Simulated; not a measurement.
# Ce4Os8Si4, a composed functional: a self-consistent calculation at fixed positions

Program: an electronic-structure code (development build), plane waves with its own PAW datasets. The cell is a known structure type with other elements put in, at an estimated volume. It was generated, and needn't be a real material.

## Input

Lengths are in Å, energies in eV and positions fractional. Keys for the starting density, mixing and convergence are left out.

```yaml
crystal:
  lattice:
    - [0.0, 4.114955, 0.0]
    - [4.114955, 0.0, 0.0]
    - [2.057477, 2.057477, -17.900681]
  atoms:
    - { symbol: Ce, position: [0.44951, 0.19951, 0.60098] }
    - { symbol: Ce, position: [0.19951, 0.44951, 0.10098] }
    - { symbol: Ce, position: [0.55049, 0.80049, 0.39902] }
    - { symbol: Ce, position: [0.80049, 0.55049, 0.89902] }
    - { symbol: Os, position: [0.875, 0.125, 0.75] }
    - { symbol: Os, position: [0.125, 0.875, 0.25] }
    - { symbol: Os, position: [0.625, 0.375, 0.25] }
    - { symbol: Os, position: [0.375, 0.625, 0.75] }
    - { symbol: Os, position: [0.2719, 0.0219, 0.9562] }
    - { symbol: Os, position: [0.0219, 0.2719, 0.4562] }
    - { symbol: Os, position: [0.7281, 0.9781, 0.0438] }
    - { symbol: Os, position: [0.9781, 0.7281, 0.5438] }
    - { symbol: Si, position: [0.33862, 0.08862, 0.82276] }
    - { symbol: Si, position: [0.08862, 0.33862, 0.32276] }
    - { symbol: Si, position: [0.66138, 0.91138, 0.17724] }
    - { symbol: Si, position: [0.91138, 0.66138, 0.67724] }
kpoints:
  mp_grid: { grid: [5, 5, 1], shift: [0.0, 0.0, 0.0] }
magnetization:
  spin_polarized: false
scf:
  occupations: { method: fermi_dirac }
  lower_state_search: "off"
hamiltonian:
  pseudopotentials: { kind: paw }
  xc: { exchange: { rpbe: 0.54, slater: 0.46 }, correlation: pbe }
basis:
  ecutwfc: 420
```

## Result

- Free energy: -118183.3903 eV per cell, -7386.4619 eV per atom (its zero depends on the PAW datasets)
- Energy extrapolated to zero smearing: -118183.0682 eV per cell
- Valence electrons: 192
- k-points at the start of the run: 9
- Spin: not polarised

Electrons near each atom are the smooth valence density's integral over a sphere (radii in Å: Ce 1.40, Os 1.40, Si 1.40). The spheres may overlap, only waves up to 11 Å⁻¹ are summed, and the values aren't ionic charges.

| Atom | Electrons |
|---|---|
| Ce 1 | 9.31 |
| Ce 2 | 9.31 |
| Ce 3 | 9.31 |
| Ce 4 | 9.31 |
| Os 5 | 15.01 |
| Os 6 | 15.01 |
| Os 7 | 15.02 |
| Os 8 | 15.02 |
| Os 9 | 14.92 |
| Os 10 | 14.92 |
| Os 11 | 14.92 |
| Os 12 | 14.92 |
| Si 13 | 4.11 |
| Si 14 | 4.11 |
| Si 15 | 4.11 |
| Si 16 | 4.11 |

Long-wave Fourier components of the smooth valence density, as its integral over the cell times exp(-iG·r), in electrons:

| h k l | d, Å | Re | Im |
|---|---|---|---|
| 0 0 2 | 8.950 | -4.73 | 0.00 |
| 0 0 4 | 4.475 | 44.0 | 0.00 |
| 0 1 1 | 4.088 | 12.4 | 0.00 |
| 1 0 1 | 4.088 | -12.4 | 0.00 |
| 0 1 0 | 4.088 | 12.4 | 0.00 |
| 1 0 0 | 4.088 | 12.4 | 0.00 |
| 0 1 2 | 3.890 | 15.0 | 0.00 |
| 1 0 2 | 3.890 | 15.0 | 0.00 |
| 0 1 -1 | 3.890 | 15.0 | 0.00 |
| 1 0 -1 | 3.890 | -15.0 | 0.00 |
| 0 1 -2 | 3.568 | 10.6 | 0.00 |
| 1 0 -2 | 3.568 | 10.6 | 0.00 |
| 0 1 3 | 3.568 | 10.6 | 0.00 |
| 1 0 3 | 3.568 | -10.6 | 0.00 |

This state isn't known to be the ground state.
